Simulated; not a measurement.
# CdP, PBEsol with spin-orbit coupling: a self-consistent calculation at fixed positions

Program: an electronic-structure code (development build), plane waves with its own PAW datasets. The cell is a known structure type with other elements put in, at an estimated volume. It was generated, and needn't be a real material.

## Input

Lengths are in Å, energies in eV and positions fractional. Keys for the starting density, mixing and convergence are left out.

```yaml
crystal:
  lattice:
    - [0.0, 2.801271, 2.801271]
    - [2.801271, 0.0, 2.801271]
    - [2.801271, 2.801271, 0.0]
  atoms:
    - { symbol: Cd, position: [0.0, 0.0, 0.0] }
    - { symbol: P, position: [0.5, 0.5, 0.5] }
kpoints:
  mp_grid: { grid: [6, 6, 6], shift: [0.0, 0.0, 0.0] }
magnetization:
  noncollinear: true
  spin_orbit: true
scf:
  occupations: { method: fermi_dirac }
hamiltonian:
  pseudopotentials: { kind: paw_fr }
  xc: pbesol
basis:
  ecutwfc: 420
```

## Result

- Free energy: -8926.2067 eV per cell, -4463.1034 eV per atom (its zero depends on the PAW datasets)
- Energy extrapolated to zero smearing: -8926.1848 eV per cell
- Valence electrons: 25
- k-points at the start of the run: 16
- Spin: spinor wavefunctions, with every site's spin moment under 0.01 μB

Electrons near each atom are the smooth valence density's integral over a sphere (radii in Å: Cd 1.40, P 1.39). The spheres may overlap, only waves up to 11 Å⁻¹ are summed, and the values aren't ionic charges.

| Atom | Electrons |
|---|---|
| Cd 1 | 18.67 |
| P 2 | 4.18 |

Long-wave Fourier components of the smooth valence density, as its integral over the cell times exp(-iG·r), in electrons:

| h k l | d, Å | Re | Im |
|---|---|---|---|
| 0 1 0 | 3.235 | 12.1 | 0.00 |
| 1 0 0 | 3.235 | 12.1 | 0.00 |
| 0 0 1 | 3.235 | 12.1 | 0.00 |
| 1 1 1 | 3.235 | 12.1 | 0.00 |
| 0 1 1 | 2.801 | 14.2 | 0.00 |
| 1 0 1 | 2.801 | 14.2 | 0.00 |
| 1 1 0 | 2.801 | 14.2 | 0.00 |
| 1 -1 0 | 1.981 | 9.39 | 0.00 |
| 0 1 -1 | 1.981 | 9.39 | 0.00 |
| 1 0 -1 | 1.981 | 9.39 | 0.00 |
| 1 2 1 | 1.981 | 9.39 | 0.00 |
| 2 1 1 | 1.981 | 9.39 | 0.00 |
| 1 1 2 | 1.981 | 9.39 | 0.00 |
| 1 -1 1 | 1.689 | 7.32 | 0.00 |

This state isn't known to be the ground state.
